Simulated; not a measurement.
# ErS, PBE: a self-consistent calculation at fixed positions

Program: an electronic-structure code (development build), plane waves with its own PAW datasets. The cell is a known structure type with other elements put in, at an estimated volume. It was generated, and needn't be a real material.

## Input

Lengths are in Å, energies in eV and positions fractional. Keys for the starting density, mixing and convergence are left out.

```yaml
crystal:
  lattice:
    - [0.0, 2.89476, 2.89476]
    - [2.89476, 0.0, 2.89476]
    - [2.89476, 2.89476, 0.0]
  atoms:
    - { symbol: Er, position: [0.5, 0.5, 0.5] }
    - { symbol: S, position: [0.0, 0.0, 0.0] }
kpoints:
  mp_grid: { grid: [5, 5, 5], shift: [0.0, 0.0, 0.0] }
magnetization:
  spin_polarized: false
scf:
  occupations: { method: fermi_dirac, width: 0.0429 }
  lower_state_search: "off"
hamiltonian:
  pseudopotentials: { kind: paw }
  xc: pbe
basis:
  ecutwfc: 420
```

## Result

- Free energy: -12992.1927 eV per cell, -6496.0964 eV per atom (its zero depends on the PAW datasets)
- Energy extrapolated to zero smearing: -12992.0956 eV per cell
- Valence electrons: 28
- k-points at the start of the run: 10
- Spin: not polarised

Electrons near each atom are the smooth valence density's integral over a sphere (radii in Å: Er 1.40, S 1.32). The spheres may overlap, only waves up to 11 Å⁻¹ are summed, and the values aren't ionic charges.

| Atom | Electrons |
|---|---|
| Er 1 | 19.96 |
| S 2 | 5.37 |

Long-wave Fourier components of the smooth valence density, as its integral over the cell times exp(-iG·r), in electrons:

| h k l | d, Å | Re | Im |
|---|---|---|---|
| 0 1 0 | 3.343 | -12.4 | 0.00 |
| 1 0 0 | 3.343 | -12.4 | 0.00 |
| 0 0 1 | 3.343 | -12.4 | 0.00 |
| 1 1 1 | 3.343 | -12.4 | 0.00 |
| 0 1 1 | 2.895 | 16.8 | 0.00 |
| 1 0 1 | 2.895 | 16.8 | 0.00 |
| 1 1 0 | 2.895 | 16.8 | 0.00 |
| 0 1 -1 | 2.047 | 11.5 | 0.00 |
| 1 0 -1 | 2.047 | 11.5 | 0.00 |
| 1 1 2 | 2.047 | 11.5 | 0.00 |
| 1 2 1 | 2.047 | 11.5 | 0.00 |
| 1 -1 0 | 2.047 | 11.5 | 0.00 |
| 2 1 1 | 2.047 | 11.5 | 0.00 |
| 0 2 1 | 1.746 | -8.39 | 0.00 |

This state isn't known to be the ground state.
